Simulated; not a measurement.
# W2Se4, PBE: a self-consistent calculation at fixed positions

Program: an electronic-structure code (development build), plane waves with its own PAW datasets. The cell matches entry 9009146 of the Crystallography Open Database, at 1.029 times its volume per atom.

## Input

Lengths are in Å, energies in eV and positions fractional. Keys for the starting density, mixing and convergence are left out.

```yaml
crystal:
  lattice:
    - [1.660962, 2.876867, 0.0]
    - [-1.660962, 2.876867, 0.0]
    - [0.0, 0.0, 13.095854]
  atoms:
    - { symbol: W, position: [0.33333, 0.33334, 0.25] }
    - { symbol: W, position: [0.66666, 0.66667, 0.75] }
    - { symbol: Se, position: [0.33333, 0.33334, 0.621] }
    - { symbol: Se, position: [0.66666, 0.66667, 0.121] }
    - { symbol: Se, position: [0.33333, 0.33334, 0.879] }
    - { symbol: Se, position: [0.66667, 0.66667, 0.379] }
kpoints:
  mp_grid: { grid: [6, 6, 2], shift: [0.0, 0.0, 0.0] }
magnetization:
  spin_polarized: false
scf:
  occupations: { method: fermi_dirac }
  lower_state_search: "off"
hamiltonian:
  pseudopotentials: { kind: paw }
  xc: pbe
basis:
  ecutwfc: 420
```

## Result

- Free energy: -42649.2432 eV per cell, -7108.2072 eV per atom (its zero depends on the PAW datasets)
- Energy extrapolated to zero smearing: -42649.2427 eV per cell
- Valence electrons: 92
- k-points at the start of the run: 14
- Spin: not polarised

Electrons near each atom are the smooth valence density's integral over a sphere (radii in Å: W 1.40, Se 1.40). The spheres may overlap, only waves up to 11 Å⁻¹ are summed, and the values aren't ionic charges.

| Atom | Electrons |
|---|---|
| W 1 | 12.53 |
| W 2 | 12.53 |
| Se 3 | 15.20 |
| Se 4 | 15.20 |
| Se 5 | 15.20 |
| Se 6 | 15.20 |

Long-wave Fourier components of the smooth valence density, as its integral over the cell times exp(-iG·r), in electrons:

| h k l | d, Å | Re | Im |
|---|---|---|---|
| 0 0 2 | 6.548 | -21.1 | 0.00 |
| 0 0 4 | 3.274 | -29.6 | 0.00 |
| 0 1 0 | 2.877 | -28.1 | 0.00 |
| 1 0 0 | 2.877 | -28.1 | 0.00 |
| 1 1 0 | 2.877 | -28.1 | 0.00 |
| 0 1 1 | 2.810 | 13.1 | 0.00 |
| 0 1 -1 | 2.810 | -13.1 | 0.00 |
| 1 0 1 | 2.810 | 13.1 | 0.00 |
| 1 0 -1 | 2.810 | -13.1 | 0.00 |
| 1 1 1 | 2.810 | -13.1 | 0.00 |
| 1 1 -1 | 2.810 | 13.1 | 0.00 |
| 0 1 2 | 2.634 | 5.12 | 0.00 |
| 0 1 -2 | 2.634 | 5.12 | 0.00 |
| 1 0 2 | 2.634 | 5.12 | 0.00 |

This state isn't known to be the ground state.
